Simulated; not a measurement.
# PdPtF6, PBE with spin-orbit coupling: a self-consistent calculation at fixed positions

Program: an electronic-structure code (development build), plane waves with its own PAW datasets. The cell is strained, with displaced atoms. It was generated, and needn't be a real material.

## Input

Lengths are in Å, energies in eV and positions fractional. Keys for the starting density, mixing and convergence are left out.

```yaml
crystal:
  lattice:
    - [5.0885, 0.001499, -0.000478]
    - [-2.542952, 4.40546, 0.000693]
    - [-0.001318, -2.936973, 4.818484]
  atoms:
    - { symbol: Pd, position: [0.004162, 0.014757, 0.002608], spin: 1, spin_axis: [-0.00023, -0.52046, 0.85388] }
    - { symbol: Pt, position: [0.488831, 0.987137, 0.483046] }
    - { symbol: F, position: [0.271456, 0.158641, 0.73897] }
    - { symbol: F, position: [0.59695, 0.87302, 0.743763] }
    - { symbol: F, position: [0.873959, 0.444178, 0.73568] }
    - { symbol: F, position: [0.73514, 0.84458, 0.275797] }
    - { symbol: F, position: [0.415611, 0.141276, 0.270432] }
    - { symbol: F, position: [0.112496, 0.534203, 0.262592] }
kpoints:
  mp_grid: { grid: [4, 5, 4], shift: [0.5, 0.5, 0.5] }
magnetization:
  noncollinear: true
  spin_orbit: true
scf:
  occupations: { method: fermi_dirac }
hamiltonian:
  pseudopotentials: { kind: paw_fr }
  xc: pbe
basis:
  ecutwfc: 420
```

## Result

- Free energy: -24375.9802 eV per cell, -3046.9975 eV per atom (its zero depends on the PAW datasets)
- Energy extrapolated to zero smearing: -24375.9726 eV per cell
- Valence electrons: 78
- k-points at the start of the run: 80
- Spin: spinor wavefunctions
- Total spin moment of the cell: about (-1.4, -1.2, 0.7) μB

Electrons near each atom are the smooth valence density's integral over a sphere (radii in Å: Pd 1.40, Pt 1.40, F 0.96). The spheres may overlap, only waves up to 11 Å⁻¹ are summed, and the values aren't ionic charges. The spin moments are the program's own, under a smooth weight round each atom that overlaps its neighbours', so an atom can show some of a neighbour's spin and they needn't add up to the total.

| Atom | Electrons | Spin moment (x, y, z), μB |
|---|---|---|
| Pd 1 | 16.88 | -0.84, -0.80, 0.43 |
| Pt 2 | 17.85 | -0.11, -0.05, 0.04 |
| F 3 | 6.69 | -0.08, -0.07, 0.04 |
| F 4 | 6.71 | -0.09, -0.08, 0.04 |
| F 5 | 6.70 | -0.07, -0.06, 0.04 |
| F 6 | 6.72 | -0.08, -0.06, 0.04 |
| F 7 | 6.78 | -0.08, -0.06, 0.03 |
| F 8 | 6.75 | -0.09, -0.08, 0.05 |

Long-wave Fourier components of the smooth valence density, as the integral over the cell of the density times exp(-iG·r), in electrons:

| h k l | d, Å | Re | Im |
|---|---|---|---|
| 0 0 1 | 4.819 | -2.97 | -1.56 |
| 1 0 0 | 4.216 | -2.06 | -0.45 |
| 0 1 -1 | 4.215 | -4.31 | -1.28 |
| 1 -1 0 | 4.215 | -2.87 | 1.25 |
| 1 0 -1 | 3.763 | 28.6 | -0.56 |
| 0 1 0 | 3.763 | 28.6 | -1.43 |
| 1 -1 1 | 3.761 | 26.8 | 1.79 |
| 1 0 1 | 2.795 | 18.4 | 0.63 |
| 1 -1 -1 | 2.795 | 19.6 | 0.10 |
| 0 1 -2 | 2.794 | 19.2 | -2.03 |
| 1 1 -1 | 2.545 | 5.76 | -1.45 |
| 2 -1 0 | 2.544 | 4.55 | 1.24 |
| 1 -2 1 | 2.543 | 4.37 | 1.91 |
| 1 0 -2 | 2.418 | 3.45 | 1.64 |

This state isn't known to be the ground state.
